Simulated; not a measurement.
# K4Ag2Sb2, r2SCAN with spin-orbit coupling: a self-consistent calculation at fixed positions

Program: an electronic-structure code (development build), plane waves with its own PAW datasets. The cell matches entry 7209345 of the Crystallography Open Database, at 1.016 times its volume per atom.

## Input

Lengths are in Å, energies in eV and positions fractional. Keys for the starting density, mixing and convergence are left out.

```yaml
crystal:
  lattice:
    - [5.247914, 4.167166, 0.0]
    - [5.247914, -4.167166, 0.0]
    - [0.0, 0.0, -6.313583]
  atoms:
    - { symbol: K, position: [0.6822, 0.9744, 0.76] }
    - { symbol: K, position: [0.3178, 0.0256, 0.26] }
    - { symbol: K, position: [0.9744, 0.6822, 0.24] }
    - { symbol: K, position: [0.0256, 0.3178, 0.74] }
    - { symbol: Ag, position: [0.5023, 0.5023, 0.0] }
    - { symbol: Ag, position: [0.4977, 0.4977, 0.5] }
    - { symbol: Sb, position: [0.237, 0.763, 0.75] }
    - { symbol: Sb, position: [0.763, 0.237, 0.25] }
kpoints:
  mp_grid: { grid: [3, 3, 3], shift: [0.5, 0.5, 0.5] }
magnetization:
  noncollinear: true
  spin_orbit: true
scf:
  occupations: { method: fermi_dirac, width: 0.0622 }
hamiltonian:
  pseudopotentials: { kind: paw_fr }
  xc: r2scan
basis:
  ecutwfc: 500
```

## Result

- Free energy: -34341.1492 eV per cell, -4292.6437 eV per atom (its zero depends on the PAW datasets)
- Energy extrapolated to zero smearing: -34341.1492 eV per cell
- Valence electrons: 104
- k-points at the start of the run: 8
- Spin: spinor wavefunctions, with every site's spin moment under 0.01 μB

Electrons near each atom are the smooth valence density's integral over a sphere (radii in Å: K 1.40, Ag 1.40, Sb 1.40). The spheres may overlap, only waves up to 11 Å⁻¹ are summed, and the values aren't ionic charges.

| Atom | Electrons |
|---|---|
| K 1 | 7.83 |
| K 2 | 7.83 |
| K 3 | 7.83 |
| K 4 | 7.83 |
| Ag 5 | 18.06 |
| Ag 6 | 18.06 |
| Sb 7 | 13.18 |
| Sb 8 | 13.18 |

Long-wave Fourier components of the smooth valence density, as the integral over the cell of the density times exp(-iG·r), in electrons:

| h k l | d, Å | Re | Im |
|---|---|---|---|
| 0 1 0 | 6.527 | -23.7 | 0.00 |
| 1 0 0 | 6.527 | -23.7 | 0.00 |
| 1 1 0 | 5.248 | 42.3 | 0.00 |
| 0 1 1 | 4.538 | -13.5 | 1.35 |
| 0 1 -1 | 4.538 | 13.5 | 1.35 |
| 1 0 1 | 4.538 | 13.5 | 1.35 |
| 1 0 -1 | 4.538 | -13.5 | 1.35 |
| 1 -1 0 | 4.167 | 1.39 | 0.00 |
| 1 1 1 | 4.036 | 0.00 | 0.44 |
| 1 1 -1 | 4.036 | 0.00 | 0.44 |
| 1 -1 1 | 3.478 | -18.5 | 0.00 |
| 1 -1 -1 | 3.478 | 18.5 | 0.00 |
| 0 2 0 | 3.263 | 11.2 | 0.00 |
| 2 0 0 | 3.263 | 11.2 | 0.00 |

This state isn't known to be the ground state.
